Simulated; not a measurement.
# S7CuFeCr4, revPBE: a self-consistent calculation at fixed positions

Program: an electronic-structure code (development build), plane waves with its own PAW datasets. The cell is a crystal's, with a point defect. It was generated, and needn't be a real material.

## Input

Lengths are in Å, energies in eV and positions fractional. Keys for the starting density, mixing and convergence are left out.

```yaml
crystal:
  lattice:
    - [-0.001272, 5.188582, 5.043555]
    - [5.10751, -0.008911, 5.051195]
    - [4.962248, 5.050959, 0.136351]
  atoms:
    - { symbol: S, position: [0.153853, 0.611644, 0.6231] }
    - { symbol: S, position: [0.622556, 0.596035, 0.178794] }
    - { symbol: S, position: [0.606738, 0.162462, 0.625869] }
    - { symbol: S, position: [0.149272, 0.135771, 0.112066] }
    - { symbol: S, position: [0.605566, 0.12818, 0.123507] }
    - { symbol: S, position: [0.137955, 0.123447, 0.591992] }
    - { symbol: S, position: [0.142672, 0.58667, 0.129624] }
    - { symbol: Cu, position: [0.748891, 0.753113, 0.753445] }
    - { symbol: Fe, position: [0.983192, 0.013631, 0.992496] }
    - { symbol: Cr, position: [0.380881, 0.369835, 0.381377] }
    - { symbol: Cr, position: [0.877002, 0.384671, 0.376092] }
    - { symbol: Cr, position: [0.3715, 0.368613, 0.8832] }
    - { symbol: Cr, position: [0.366111, 0.888149, 0.380095] }
kpoints:
  mp_grid: { grid: [3, 3, 3], shift: [0.5, 0.5, 0.5] }
magnetization:
  spin_polarized: false
scf:
  occupations: { method: fermi_dirac }
  lower_state_search: "off"
hamiltonian:
  pseudopotentials: { kind: paw }
  xc: revpbe
basis:
  ecutwfc: 420
```

## Result

- Free energy: -30968.9472 eV per cell, -2382.2267 eV per atom (its zero depends on the PAW datasets)
- Energy extrapolated to zero smearing: -30968.5561 eV per cell
- Valence electrons: 133
- k-points at the start of the run: 14
- Spin: not polarised

Electrons near each atom are the smooth valence density's integral over a sphere (radii in Å: S 1.32, Cu 1.40, Fe 1.40, Cr 1.40). The spheres may overlap, only waves up to 11 Å⁻¹ are summed, and the values aren't ionic charges.

| Atom | Electrons |
|---|---|
| S 1 | 5.35 |
| S 2 | 5.41 |
| S 3 | 5.40 |
| S 4 | 5.35 |
| S 5 | 5.45 |
| S 6 | 5.48 |
| S 7 | 5.39 |
| Cu 8 | 18.27 |
| Fe 9 | 15.56 |
| Cr 10 | 13.31 |
| Cr 11 | 13.25 |
| Cr 12 | 13.47 |
| Cr 13 | 13.30 |

Long-wave Fourier components of the smooth valence density, as its integral over the cell times exp(-iG·r), in electrons:

| h k l | d, Å | Re | Im |
|---|---|---|---|
| 0 1 0 | 5.887 | -1.19 | -8.32 |
| 1 1 1 | 5.875 | -9.26 | 1.02 |
| 1 0 0 | 5.872 | -2.01 | -4.90 |
| 0 0 1 | 5.664 | -1.19 | -3.86 |
| 1 0 1 | 5.121 | -2.60 | 6.69 |
| 0 1 1 | 5.032 | -3.38 | 4.43 |
| 1 1 0 | 4.976 | -5.42 | 5.15 |
| 1 -1 0 | 3.643 | 25.0 | -0.82 |
| 2 1 1 | 3.616 | 31.8 | 4.65 |
| 1 2 1 | 3.591 | 31.8 | 1.34 |
| 1 1 2 | 3.538 | 31.6 | 0.62 |
| 0 1 -1 | 3.523 | 25.0 | -3.36 |
| 1 0 -1 | 3.488 | 24.6 | 0.83 |
| 2 0 1 | 3.115 | 21.4 | -26.6 |

This state isn't known to be the ground state.
